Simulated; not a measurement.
# Pr2Co2SiC, PBE: a self-consistent calculation at fixed positions

Program: an electronic-structure code (development build), plane waves with its own PAW datasets. The cell is strained, with displaced atoms. It was generated, and needn't be a real material.

## Input

Lengths are in Å, energies in eV and positions fractional. Keys for the starting density, mixing and convergence are left out.

```yaml
crystal:
  lattice:
    - [-1.860675, 3.06096, 4.376527]
    - [4.02649, 0.069666, 0.088551]
    - [1.966953, 3.097343, -4.353918]
  atoms:
    - { symbol: Pr, position: [0.301471, 0.818355, 0.675387] }
    - { symbol: Pr, position: [0.701638, 0.158842, 0.326676] }
    - { symbol: Co, position: [0.802004, 0.46792, 0.788485] }
    - { symbol: Co, position: [0.204034, 0.529989, 0.19988] }
    - { symbol: Si, position: [0.996413, 0.983765, 0.008706] }
    - { symbol: C, position: [0.535172, 0.502276, 0.468278] }
kpoints:
  mp_grid: { grid: [4, 5, 4], shift: [0.5, 0.0, 0.0] }
magnetization:
  spin_polarized: false
scf:
  occupations: { method: fermi_dirac }
  lower_state_search: "off"
hamiltonian:
  pseudopotentials: { kind: paw }
  xc: pbe
basis:
  ecutwfc: 420
```

## Result

- Free energy: -25009.5955 eV per cell, -4168.2659 eV per atom (its zero depends on the PAW datasets)
- Energy extrapolated to zero smearing: -25009.1519 eV per cell
- Valence electrons: 68
- k-points at the start of the run: 40
- Spin: not polarised

Electrons near each atom are the smooth valence density's integral over a sphere (radii in Å: Pr 1.40, Co 1.39, Si 1.40, C 1.06). The spheres may overlap, only waves up to 11 Å⁻¹ are summed, and the values aren't ionic charges.

| Atom | Electrons |
|---|---|
| Pr 1 | 10.40 |
| Pr 2 | 10.53 |
| Co 3 | 17.18 |
| Co 4 | 17.14 |
| Si 5 | 3.56 |
| C 6 | 3.91 |

Long-wave Fourier components of the smooth valence density, as its integral over the cell times exp(-iG·r), in electrons:

| h k l | d, Å | Re | Im |
|---|---|---|---|
| 1 0 0 | 5.061 | 2.78 | 0.71 |
| 0 0 1 | 5.031 | -0.90 | -0.48 |
| 1 0 -1 | 4.406 | 22.6 | -2.75 |
| 0 1 0 | 3.721 | -21.4 | 0.54 |
| 1 -1 -1 | 3.599 | -23.6 | 2.43 |
| 0 1 1 | 3.421 | -11.2 | -0.37 |
| 1 -1 0 | 3.315 | -21.4 | 0.68 |
| 1 0 1 | 3.078 | -6.20 | -0.66 |
| 1 1 0 | 2.758 | 6.93 | 0.04 |
| 0 1 -1 | 2.692 | -2.79 | 0.40 |
| 2 0 -1 | 2.658 | 15.1 | 0.60 |
| 1 -1 -2 | 2.650 | 7.74 | -1.49 |
| 1 0 -2 | 2.645 | 13.5 | 0.76 |
| 2 -1 -1 | 2.608 | -2.23 | -0.86 |

This state isn't known to be the ground state.
